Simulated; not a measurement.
# Br6TeK2, r2SCAN: a self-consistent calculation at fixed positions

Program: an electronic-structure code (development build), plane waves with its own PAW datasets. The cell matches entry 1534441 of the Crystallography Open Database, at 0.982 times its volume per atom.

## Input

Lengths are in Å, energies in eV and positions fractional. Keys for the starting density, mixing and convergence are left out.

```yaml
crystal:
  lattice:
    - [0.0, 5.356999, 5.356999]
    - [5.356999, 0.0, 5.356999]
    - [5.356999, 5.356999, 0.0]
  atoms:
    - { symbol: Br, position: [0.7518, 0.2482, 0.2482] }
    - { symbol: Br, position: [0.2482, 0.7518, 0.2482] }
    - { symbol: Br, position: [0.2482, 0.7518, 0.7518] }
    - { symbol: Br, position: [0.7518, 0.2482, 0.7518] }
    - { symbol: Br, position: [0.2482, 0.2482, 0.7518] }
    - { symbol: Br, position: [0.7518, 0.7518, 0.2482] }
    - { symbol: Te, position: [0.0, 0.0, 0.0] }
    - { symbol: K, position: [0.25, 0.25, 0.25] }
    - { symbol: K, position: [0.75, 0.75, 0.75] }
kpoints:
  mp_grid: { grid: [3, 3, 3], shift: [0.0, 0.0, 0.0] }
magnetization:
  spin_polarized: false
scf:
  occupations: { method: fermi_dirac, width: 0.0607 }
  lower_state_search: "off"
hamiltonian:
  pseudopotentials: { kind: paw }
  xc: r2scan
basis:
  ecutwfc: 500
```

## Result

- Free energy: -26847.1043 eV per cell, -2983.0116 eV per atom (its zero depends on the PAW datasets)
- Energy extrapolated to zero smearing: -26847.1043 eV per cell
- Valence electrons: 76
- k-points at the start of the run: 4
- Spin: not polarised

Electrons near each atom are the smooth valence density's integral over a sphere (radii in Å: Br 1.40, Te 1.40, K 1.40). The spheres may overlap, only waves up to 11 Å⁻¹ are summed, and the values aren't ionic charges.

| Atom | Electrons |
|---|---|
| Br 1 | 6.09 |
| Br 2 | 6.09 |
| Br 3 | 6.09 |
| Br 4 | 6.09 |
| Br 5 | 6.09 |
| Br 6 | 6.09 |
| Te 7 | 13.89 |
| K 8 | 7.77 |
| K 9 | 7.77 |

Long-wave Fourier components of the smooth valence density, as its integral over the cell times exp(-iG·r), in electrons:

| h k l | d, Å | Re | Im |
|---|---|---|---|
| 0 0 1 | 6.186 | 13.9 | 0.00 |
| 0 1 0 | 6.186 | 13.9 | 0.00 |
| 1 0 0 | 6.186 | 13.9 | 0.00 |
| 1 1 1 | 6.186 | 13.9 | 0.00 |
| 0 1 1 | 5.357 | 9.42 | 0.00 |
| 1 0 1 | 5.357 | 9.42 | 0.00 |
| 1 1 0 | 5.357 | 9.42 | 0.00 |
| 1 -1 0 | 3.788 | 14.6 | 0.00 |
| 0 1 -1 | 3.788 | 14.6 | 0.00 |
| 1 0 -1 | 3.788 | 14.6 | 0.00 |
| 1 1 2 | 3.788 | 14.6 | 0.00 |
| 1 2 1 | 3.788 | 14.6 | 0.00 |
| 2 1 1 | 3.788 | 14.6 | 0.00 |
| 0 2 1 | 3.230 | 9.70 | 0.00 |

This state isn't known to be the ground state.
